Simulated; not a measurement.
# Se4TiZr, PBE: a self-consistent calculation at fixed positions

Program: an electronic-structure code (development build), plane waves with its own PAW datasets. The cell is strained, with displaced atoms. It was generated, and needn't be a real material.

## Input

Lengths are in Å, energies in eV and positions fractional. Keys for the starting density, mixing and convergence are left out.

```yaml
crystal:
  lattice:
    - [6.159349, 0.065327, -0.052739]
    - [0.039293, 3.619331, 0.027338]
    - [-0.053604, 0.046197, 6.046692]
  atoms:
    - { symbol: Se, position: [0.227893, 0.999122, 0.330669] }
    - { symbol: Se, position: [0.757503, 0.015836, 0.665217] }
    - { symbol: Ti, position: [0.999109, 0.016012, 0.001853] }
    - { symbol: Se, position: [0.250388, 0.46002, 0.852058] }
    - { symbol: Se, position: [0.765388, 0.50229, 0.180442] }
    - { symbol: Zr, position: [0.999238, 0.515878, 0.500472] }
kpoints:
  mp_grid: { grid: [3, 5, 3], shift: [0.0, 0.5, 0.5] }
magnetization:
  spin_polarized: false
scf:
  occupations: { method: fermi_dirac }
  lower_state_search: "off"
hamiltonian:
  pseudopotentials: { kind: paw }
  xc: pbe
basis:
  ecutwfc: 420
```

## Result

- Free energy: -28566.0593 eV per cell, -4761.0099 eV per atom (its zero depends on the PAW datasets)
- Energy extrapolated to zero smearing: -28566.0450 eV per cell
- Valence electrons: 88
- k-points at the start of the run: 23
- Spin: not polarised

Electrons near each atom are the smooth valence density's integral over a sphere (radii in Å: Se 1.40, Ti 1.40, Zr 1.40). The spheres may overlap, only waves up to 11 Å⁻¹ are summed, and the values aren't ionic charges.

| Atom | Electrons |
|---|---|
| Se 1 | 15.30 |
| Se 2 | 15.23 |
| Ti 3 | 11.10 |
| Se 4 | 15.15 |
| Se 5 | 15.24 |
| Zr 6 | 10.44 |

Long-wave Fourier components of the smooth valence density, as its integral over the cell times exp(-iG·r), in electrons:

| h k l | d, Å | Re | Im |
|---|---|---|---|
| 1 0 0 | 6.157 | 24.2 | 0.16 |
| 0 0 1 | 6.045 | 0.95 | -1.77 |
| 1 0 -1 | 4.353 | 0.51 | -0.34 |
| 1 0 1 | 4.276 | -0.11 | -4.96 |
| 0 1 0 | 3.618 | 1.43 | -4.11 |
| 1 1 0 | 3.150 | 0.53 | -0.47 |
| 0 1 1 | 3.126 | -5.35 | -1.29 |
| 1 -1 0 | 3.091 | 4.09 | -0.07 |
| 0 1 -1 | 3.084 | -12.1 | -3.59 |
| 2 0 0 | 3.079 | -30.1 | 0.33 |
| 0 0 2 | 3.023 | -8.04 | 1.63 |
| 1 1 1 | 2.798 | -26.7 | -0.86 |
| 1 1 -1 | 2.788 | 43.8 | 1.35 |
| 1 -1 -1 | 2.777 | 48.1 | 1.55 |

This state isn't known to be the ground state.
